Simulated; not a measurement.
# Br3PbCs, PBE: a self-consistent calculation at fixed positions

Program: an electronic-structure code (development build), plane waves with its own PAW datasets. The cell is strained, with displaced atoms. It was generated, and needn't be a real material.

## Input

Lengths are in Å, energies in eV and positions fractional. Keys for the starting density, mixing and convergence are left out.

```yaml
crystal:
  lattice:
    - [5.784191, 0.019908, 0.015077]
    - [0.019908, 5.560299, 0.006416]
    - [0.015077, 0.006416, 5.884134]
  atoms:
    - { symbol: Br, position: [0.003093, 0.476247, 0.475457] }
    - { symbol: Br, position: [0.506425, 0.998609, 0.475766] }
    - { symbol: Br, position: [0.490489, 0.526199, 0.978431] }
    - { symbol: Pb, position: [0.456607, 0.531959, 0.533684] }
    - { symbol: Cs, position: [0.001956, 0.986729, 0.002084] }
kpoints:
  mp_grid: { grid: [3, 3, 3], shift: [0.5, 0.5, 0.5] }
magnetization:
  spin_polarized: false
scf:
  occupations: { method: fermi_dirac }
  lower_state_search: "off"
hamiltonian:
  pseudopotentials: { kind: paw }
  xc: pbe
basis:
  ecutwfc: 420
```

## Result

- Free energy: -25932.4650 eV per cell, -5186.4930 eV per atom (its zero depends on the PAW datasets)
- Energy extrapolated to zero smearing: -25932.4650 eV per cell
- Valence electrons: 44
- k-points at the start of the run: 14
- Spin: not polarised

Electrons near each atom are the smooth valence density's integral over a sphere (radii in Å: Br 1.40, Pb 1.40, Cs 1.40). The spheres may overlap, only waves up to 11 Å⁻¹ are summed, and the values aren't ionic charges.

| Atom | Electrons |
|---|---|
| Br 1 | 6.12 |
| Br 2 | 6.15 |
| Br 3 | 6.13 |
| Pb 4 | 12.03 |
| Cs 5 | 6.67 |

Long-wave Fourier components of the smooth valence density, as its integral over the cell times exp(-iG·r), in electrons:

| h k l | d, Å | Re | Im |
|---|---|---|---|
| 0 0 1 | 5.884 | -10.4 | 1.33 |
| 1 0 0 | 5.784 | -10.2 | -3.34 |
| 0 1 0 | 5.560 | -10.2 | 2.87 |
| 1 0 1 | 4.136 | 10.0 | -0.52 |
| 1 0 -1 | 4.114 | 8.86 | 4.73 |
| 0 1 1 | 4.046 | 8.90 | -2.74 |
| 0 1 -1 | 4.037 | 10.0 | 2.47 |
| 1 1 0 | 4.023 | 9.74 | 0.13 |
| 1 -1 0 | 3.994 | 8.66 | 5.75 |
| 1 1 1 | 3.329 | 5.63 | 2.84 |
| 1 1 -1 | 3.313 | 5.79 | -3.51 |
| 1 -1 1 | 3.308 | 5.61 | -0.99 |
| 1 -1 -1 | 3.302 | 7.10 | -6.91 |
| 0 0 2 | 2.942 | 17.5 | -0.61 |

This state isn't known to be the ground state.
